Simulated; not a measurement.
# F6ReK2, r2SCAN: a self-consistent calculation at fixed positions

Program: an electronic-structure code (development build), plane waves with its own PAW datasets. The cell is a slab in vacuum. It was generated, and needn't be a real material.

## Input

Lengths are in Å, energies in eV and positions fractional. Keys for the starting density, mixing and convergence are left out.

```yaml
crystal:
  lattice:
    - [5.925009, 0.0, 0.0]
    - [2.989946, -5.12068, 0.0]
    - [0.0, 0.0, 21.17526364]
  atoms:
    - { symbol: F, position: [0.692127, 0.143335, 0.40282565] }
    - { symbol: F, position: [0.181849, 0.163284, 0.4021216] }
    - { symbol: F, position: [0.165158, 0.691974, 0.40141177] }
    - { symbol: F, position: [0.348052, 0.810752, 0.50171459] }
    - { symbol: F, position: [0.849184, 0.305785, 0.50328244] }
    - { symbol: F, position: [0.850523, 0.839524, 0.50122016] }
    - { symbol: Re, position: [0.003715, 0.995608, 0.45272515] }
    - { symbol: K, position: [0.339076, 0.342707, 0.51746034] }
    - { symbol: K, position: [0.677581, 0.658862, 0.59858823] }
kpoints:
  mp_grid: { grid: [4, 4, 1], shift: [0.0, 0.5, 0.0] }
magnetization:
  spin_polarized: true
scf:
  occupations: { method: methfessel_paxton, width: 0.2402 }
hamiltonian:
  pseudopotentials: { kind: paw }
  xc: r2scan
efield:
  axis: 3
  dipole_correction: true
basis:
  ecutwfc: 500
```

## Result

- Free energy: -18827.1925 eV per cell, -2091.9103 eV per atom (its zero depends on the PAW datasets)
- Energy extrapolated to zero smearing: -18827.1927 eV per cell
- Valence electrons: 75
- k-points at the start of the run: 8
- Spin: collinear
- Total spin moment of the cell: about 2.5 μB

Electrons near each atom are the smooth valence density's integral over a sphere (radii in Å: F 0.96, Re 1.40, K 1.40). The spheres may overlap, only waves up to 11 Å⁻¹ are summed, and the values aren't ionic charges. The spin moments are the program's own, from other spheres that don't overlap.

| Atom | Electrons | Spin moment, μB |
|---|---|---|
| F 1 | 6.71 | 0.10 |
| F 2 | 6.66 | 0.06 |
| F 3 | 6.72 | 0.07 |
| F 4 | 6.73 | 0.04 |
| F 5 | 6.78 | 0.05 |
| F 6 | 6.79 | 0.06 |
| Re 7 | 14.12 | 1.15 |
| K 8 | 7.79 | 0.00 |
| K 9 | 7.80 | 0.00 |

Long-wave Fourier components of the smooth valence density, as the integral over the cell of the density times exp(-iG·r), in electrons:

| h k l | d, Å | Re | Im |
|---|---|---|---|
| 0 0 1 | 21.175 | -68.0 | -10.3 |
| 0 0 2 | 10.588 | 50.0 | 17.4 |
| 0 0 3 | 7.058 | -28.1 | -19.0 |
| 0 0 4 | 5.294 | 9.76 | 14.8 |
| 1 1 0 | 5.141 | 13.5 | 0.81 |
| 0 1 0 | 5.121 | 12.7 | 1.23 |
| 1 0 0 | 5.117 | 12.3 | -0.18 |
| 1 1 1 | 4.995 | -7.07 | -8.54 |
| 1 1 -1 | 4.995 | -18.8 | 6.77 |
| 0 1 1 | 4.977 | -17.1 | -9.74 |
| 0 1 -1 | 4.977 | -6.66 | 7.74 |
| 1 0 1 | 4.973 | -17.9 | -7.26 |
| 1 0 -1 | 4.973 | -5.31 | 7.73 |
| 1 1 2 | 4.624 | 2.01 | 14.1 |

This state isn't known to be the ground state.
